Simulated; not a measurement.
# Sr4Se4, r2SCAN: a self-consistent calculation at fixed positions

Program: an electronic-structure code (development build), plane waves with its own PAW datasets. The cell is strained, with displaced atoms. It was generated, and needn't be a real material.

## Input

Lengths are in Å, energies in eV and positions fractional. Keys for the starting density, mixing and convergence are left out.

```yaml
crystal:
  lattice:
    - [-3.271659, 6.196484, 3.178007]
    - [3.101111, -3.036421, 6.061822]
    - [3.146595, 3.044949, -0.018478]
  atoms:
    - { symbol: Sr, position: [0.00443, 0.010469, 0.988494] }
    - { symbol: Sr, position: [0.006771, 0.50203, 0.497713] }
    - { symbol: Sr, position: [0.506878, 0.74603, 0.732623] }
    - { symbol: Sr, position: [0.506303, 0.251148, 0.247414] }
    - { symbol: Se, position: [0.245573, 0.374747, 0.890872] }
    - { symbol: Se, position: [0.246639, 0.872867, 0.373468] }
    - { symbol: Se, position: [0.749428, 0.121995, 0.640017] }
    - { symbol: Se, position: [0.756802, 0.623541, 0.10764] }
kpoints:
  mp_grid: { grid: [3, 3, 4], shift: [0.5, 0.5, 0.0] }
magnetization:
  spin_polarized: false
scf:
  occupations: { method: fermi_dirac, width: 0.0106 }
  lower_state_search: "off"
hamiltonian:
  pseudopotentials: { kind: paw }
  xc: r2scan
basis:
  ecutwfc: 500
```

## Result

- Free energy: -36151.8043 eV per cell, -4518.9755 eV per atom (its zero depends on the PAW datasets)
- Energy extrapolated to zero smearing: -36151.8043 eV per cell
- Valence electrons: 104
- k-points at the start of the run: 19
- Spin: not polarised

Electrons near each atom are the smooth valence density's integral over a sphere (radii in Å: Sr 1.40, Se 1.40). The spheres may overlap, only waves up to 11 Å⁻¹ are summed, and the values aren't ionic charges.

| Atom | Electrons |
|---|---|
| Sr 1 | 8.03 |
| Sr 2 | 8.04 |
| Sr 3 | 8.02 |
| Sr 4 | 8.02 |
| Se 5 | 15.18 |
| Se 6 | 15.16 |
| Se 7 | 15.17 |
| Se 8 | 15.16 |

Long-wave Fourier components of the smooth valence density, as the integral over the cell of the density times exp(-iG·r), in electrons:

| h k l | d, Å | Re | Im |
|---|---|---|---|
| 0 1 0 | 7.336 | -0.31 | -0.20 |
| 1 0 0 | 7.326 | 1.34 | 0.09 |
| 1 -1 0 | 5.717 | -0.32 | 0.31 |
| 1 1 0 | 4.776 | -0.32 | 0.32 |
| 0 0 1 | 4.229 | 2.26 | 1.18 |
| 1 0 1 | 4.158 | -1.86 | 1.02 |
| 0 1 1 | 3.759 | -1.42 | -0.84 |
| 1 -1 1 | 3.688 | 0.03 | 0.46 |
| 0 2 0 | 3.668 | 0.29 | -1.09 |
| 2 0 0 | 3.663 | -26.8 | -1.99 |
| 0 1 -1 | 3.576 | -26.4 | -2.97 |
| 1 1 1 | 3.550 | -26.4 | 0.26 |
| 1 -2 0 | 3.542 | -26.5 | 0.75 |
| 2 -1 0 | 3.538 | 0.68 | -0.04 |

This state isn't known to be the ground state.
